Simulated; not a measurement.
# Se4Cu2Al2, a composed functional +U: a self-consistent calculation at fixed positions

Program: an electronic-structure code (development build), plane waves with its own PAW datasets. The cell is strained, with displaced atoms. It was generated, and needn't be a real material.

## Input

Lengths are in Å, energies in eV and positions fractional. Keys for the starting density, mixing and convergence are left out.

```yaml
crystal:
  lattice:
    - [0.010455, 5.680309, -0.072368]
    - [5.690752, 0.010455, -0.024534]
    - [2.874456, 2.91574, -5.482059]
  atoms:
    - { symbol: Se, position: [0.367355, 0.378484, 0.760574] }
    - { symbol: Se, position: [0.618081, 0.106941, 0.25837] }
    - { symbol: Se, position: [0.850559, 0.856913, 0.766151] }
    - { symbol: Se, position: [0.130305, 0.612456, 0.249236] }
    - { symbol: Cu, position: [0.009867, 0.007279, 0.978354] }
    - { symbol: Cu, position: [0.756598, 0.236387, 0.503067] }
    - { symbol: Al, position: [0.50572, 0.488403, 0.005297] }
    - { symbol: Al, position: [0.236972, 0.748899, 0.499945] }
kpoints:
  mp_grid: { grid: [4, 4, 4], shift: [0.5, 0.0, 0.5] }
magnetization:
  spin_polarized: false
scf:
  occupations: { method: gaussian, width: 0.0237 }
  lower_state_search: "off"
hamiltonian:
  pseudopotentials: { kind: paw }
  xc: { exchange: r2scan, correlation: pbe }
  hubbard:
    projectors: all-electron-ortho-atomic
    sites: [{ species: Cu, l: d, u_eff: 4.59 }]
basis:
  ecutwfc: 500
```

## Result

- Free energy: -36258.3094 eV per cell, -4532.2887 eV per atom (its zero depends on the PAW datasets)
- Energy extrapolated to zero smearing: -36258.3094 eV per cell
- Valence electrons: 108
- k-points at the start of the run: 32
- Spin: not polarised

Electrons near each atom are the smooth valence density's integral over a sphere (radii in Å: Se 1.40, Cu 1.40, Al 1.40). The spheres may overlap, only waves up to 11 Å⁻¹ are summed, and the values aren't ionic charges.

| Atom | Electrons |
|---|---|
| Se 1 | 15.23 |
| Se 2 | 15.24 |
| Se 3 | 15.30 |
| Se 4 | 15.24 |
| Cu 5 | 18.56 |
| Cu 6 | 18.55 |
| Al 7 | 2.25 |
| Al 8 | 2.12 |

Eigenvalues of the Hubbard occupation matrices (for one spin):

- Cu 5 3d: 0.99 0.99 0.99 0.99 0.99
- Cu 6 3d: 0.99 0.99 0.99 0.99 0.99

Long-wave Fourier components of the smooth valence density, as the integral over the cell of the density times exp(-iG·r), in electrons:

| h k l | d, Å | Re | Im |
|---|---|---|---|
| 0 0 1 | 5.432 | 1.54 | 2.54 |
| 1 0 1 | 5.087 | 13.6 | -14.7 |
| 0 1 1 | 5.059 | 13.2 | 16.3 |
| 0 1 0 | 5.023 | 15.9 | -14.8 |
| 1 0 0 | 4.981 | 14.5 | 14.7 |
| 1 1 1 | 4.027 | 0.12 | 0.35 |
| 1 -1 0 | 4.013 | 0.20 | 5.33 |
| 1 1 2 | 3.273 | 32.1 | -43.4 |
| 1 -1 1 | 3.246 | 34.4 | 45.3 |
| 1 -1 -1 | 3.209 | 32.6 | -49.2 |
| 1 1 0 | 3.198 | 25.4 | 44.0 |
| 1 0 2 | 3.090 | 15.3 | 16.9 |
| 0 1 2 | 3.067 | 15.7 | -11.0 |
| 0 1 -1 | 3.043 | 12.9 | 13.7 |

This state isn't known to be the ground state.
